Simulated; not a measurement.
# In2Tl4Zr2S8, PBE: a self-consistent calculation at fixed positions

Program: an electronic-structure code (development build), plane waves with its own PAW datasets. The cell is a known structure type with other elements put in, at an estimated volume. It was generated, and needn't be a real material.

## Input

Lengths are in Å, energies in eV and positions fractional. Keys for the starting density, mixing and convergence are left out.

```yaml
crystal:
  lattice:
    - [0.0, 8.08161, 0.0]
    - [7.586884, -4.040805, 0.0]
    - [2.180611, 0.0, -6.327927]
  atoms:
    - { symbol: In, position: [0.6229, 0.0, 0.75] }
    - { symbol: In, position: [0.3771, 0.0, 0.25] }
    - { symbol: Tl, position: [0.62243, 0.49646, 0.77034] }
    - { symbol: Tl, position: [0.12597, 0.50354, 0.72966] }
    - { symbol: Tl, position: [0.37757, 0.50354, 0.22966] }
    - { symbol: Tl, position: [0.87403, 0.49646, 0.27034] }
    - { symbol: Zr, position: [0.1238, 0.0, 0.75] }
    - { symbol: Zr, position: [0.8762, 0.0, 0.25] }
    - { symbol: S, position: [0.20439, 0.19976, 0.99685] }
    - { symbol: S, position: [0.00463, 0.80024, 0.50315] }
    - { symbol: S, position: [0.79561, 0.80024, 0.00315] }
    - { symbol: S, position: [0.99537, 0.19976, 0.49685] }
    - { symbol: S, position: [0.45327, 0.21782, 0.5321] }
    - { symbol: S, position: [0.23545, 0.78218, 0.9679] }
    - { symbol: S, position: [0.54673, 0.78218, 0.4679] }
    - { symbol: S, position: [0.76455, 0.21782, 0.0321] }
kpoints:
  mp_grid: { grid: [3, 3, 3], shift: [0.0, 0.5, 0.0] }
magnetization:
  spin_polarized: false
scf:
  occupations: { method: gaussian, width: 0.2419 }
  lower_state_search: "off"
hamiltonian:
  pseudopotentials: { kind: paw }
  xc: pbe
basis:
  ecutwfc: 420
```

## Result

- Free energy: -72569.6347 eV per cell, -4535.6022 eV per atom (its zero depends on the PAW datasets)
- Energy extrapolated to zero smearing: -72569.5522 eV per cell
- Valence electrons: 150
- k-points at the start of the run: 10
- Spin: not polarised

Electrons near each atom are the smooth valence density's integral over a sphere (radii in Å: In 1.40, Tl 1.40, Zr 1.40, S 1.32). The spheres may overlap, only waves up to 11 Å⁻¹ are summed, and the values aren't ionic charges.

| Atom | Electrons |
|---|---|
| In 1 | 11.25 |
| In 2 | 11.25 |
| Tl 3 | 11.18 |
| Tl 4 | 11.18 |
| Tl 5 | 11.18 |
| Tl 6 | 11.18 |
| Zr 7 | 9.98 |
| Zr 8 | 9.98 |
| S 9 | 5.36 |
| S 10 | 5.36 |
| S 11 | 5.36 |
| S 12 | 5.36 |
| S 13 | 5.29 |
| S 14 | 5.29 |
| S 15 | 5.29 |
| S 16 | 5.29 |

Long-wave Fourier components of the smooth valence density, as its integral over the cell times exp(-iG·r), in electrons:

| h k l | d, Å | Re | Im |
|---|---|---|---|
| 0 1 0 | 7.173 | 8.84 | 0.00 |
| 1 0 0 | 7.041 | 2.10 | 0.00 |
| 1 -1 0 | 7.041 | 2.10 | 0.00 |
| 1 0 1 | 5.132 | 0.15 | 0.00 |
| 1 -1 -1 | 5.132 | -0.15 | 0.00 |
| 1 0 -1 | 4.372 | -1.39 | 0.00 |
| 1 -1 1 | 4.372 | 1.39 | 0.00 |
| 1 1 0 | 4.115 | -1.16 | 0.00 |
| 1 -2 0 | 4.115 | -1.16 | 0.00 |
| 2 -1 0 | 4.041 | -1.55 | 0.00 |
| 1 1 1 | 4.001 | 1.20 | 0.00 |
| 1 -2 -1 | 4.001 | -1.20 | 0.00 |
| 0 2 0 | 3.587 | 40.1 | 0.00 |
| 2 0 0 | 3.521 | 1.01 | 0.00 |

This state isn't known to be the ground state.
